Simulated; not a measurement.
# ONCH3, r2SCAN: a self-consistent calculation at fixed positions

Program: an electronic-structure code (development build), plane waves with its own PAW datasets. The system is an isolated atom, molecule or cluster in a periodic box.

## Input

Lengths are in Å, energies in eV and positions fractional. Keys for the starting density, mixing and convergence are left out.

```yaml
crystal:
  lattice:
    - [12.205605, 0.0, 0.0]
    - [0.0, 13.488543, 0.0]
    - [0.0, 0.0, 15.401534]
  atoms:
    - { symbol: O, position: [0.479699446, 0.513027467, 0.583402597] }
    - { symbol: "N", position: [0.504592848, 0.55928943, 0.505274732] }
    - { symbol: C, position: [0.504378806, 0.505660566, 0.437861115] }
    - { symbol: H, position: [0.474462132, 0.570665467, 0.623992171] }
    - { symbol: H, position: [0.486110357, 0.429334533, 0.43750788] }
    - { symbol: H, position: [0.525537868, 0.539918293, 0.376007829] }
kpoints:
  mp_grid: { grid: [1, 1, 1], shift: [0.0, 0.0, 0.0] }
magnetization:
  spin_polarized: false
scf:
  occupations: { method: gaussian, width: 0.0321 }
  lower_state_search: "off"
hamiltonian:
  pseudopotentials: { kind: paw }
  xc: r2scan
basis:
  ecutwfc: 500
```

## Result

- Free energy: -1250.4241 eV per cell, -208.4040 eV per atom (its zero depends on the PAW datasets)
- Energy extrapolated to zero smearing: -1250.4241 eV per cell
- Valence electrons: 18
- k-points at the start of the run: 1
- Spin: not polarised

Electrons near each atom are the smooth valence density's integral over a sphere (radii in Å: O 0.95, N 1.02, C 1.06, H 0.66). The spheres may overlap, only waves up to 11 Å⁻¹ are summed, and the values aren't ionic charges.

| Atom | Electrons |
|---|---|
| O 1 | 5.94 |
| N 2 | 5.49 |
| C 3 | 4.86 |
| H 4 | 0.97 |
| H 5 | 0.92 |
| H 6 | 0.87 |

Long-wave Fourier components of the smooth valence density, as its integral over the cell times exp(-iG·r), in electrons:

| h k l | d, Å | Re | Im |
|---|---|---|---|
| 0 0 1 | 15.402 | -16.0 | 1.28 |
| 0 1 0 | 13.489 | -17.0 | 2.64 |
| 1 0 0 | 12.206 | -17.4 | -0.56 |
| 0 1 1 | 10.147 | 14.7 | -3.67 |
| 0 1 -1 | 10.147 | 15.6 | -1.15 |
| 1 0 1 | 9.566 | 16.1 | -0.78 |
| 1 0 -1 | 9.566 | 15.0 | 1.71 |
| 1 1 0 | 9.050 | 16.4 | -2.00 |
| 1 -1 0 | 9.050 | 16.5 | 3.11 |
| 1 1 1 | 7.803 | -14.7 | 3.19 |
| 1 1 -1 | 7.803 | -14.5 | 0.56 |
| 1 -1 1 | 7.803 | -15.6 | -1.66 |
| 1 -1 -1 | 7.803 | -13.7 | -3.93 |
| 0 0 2 | 7.701 | 11.0 | -2.06 |

This state isn't known to be the ground state.
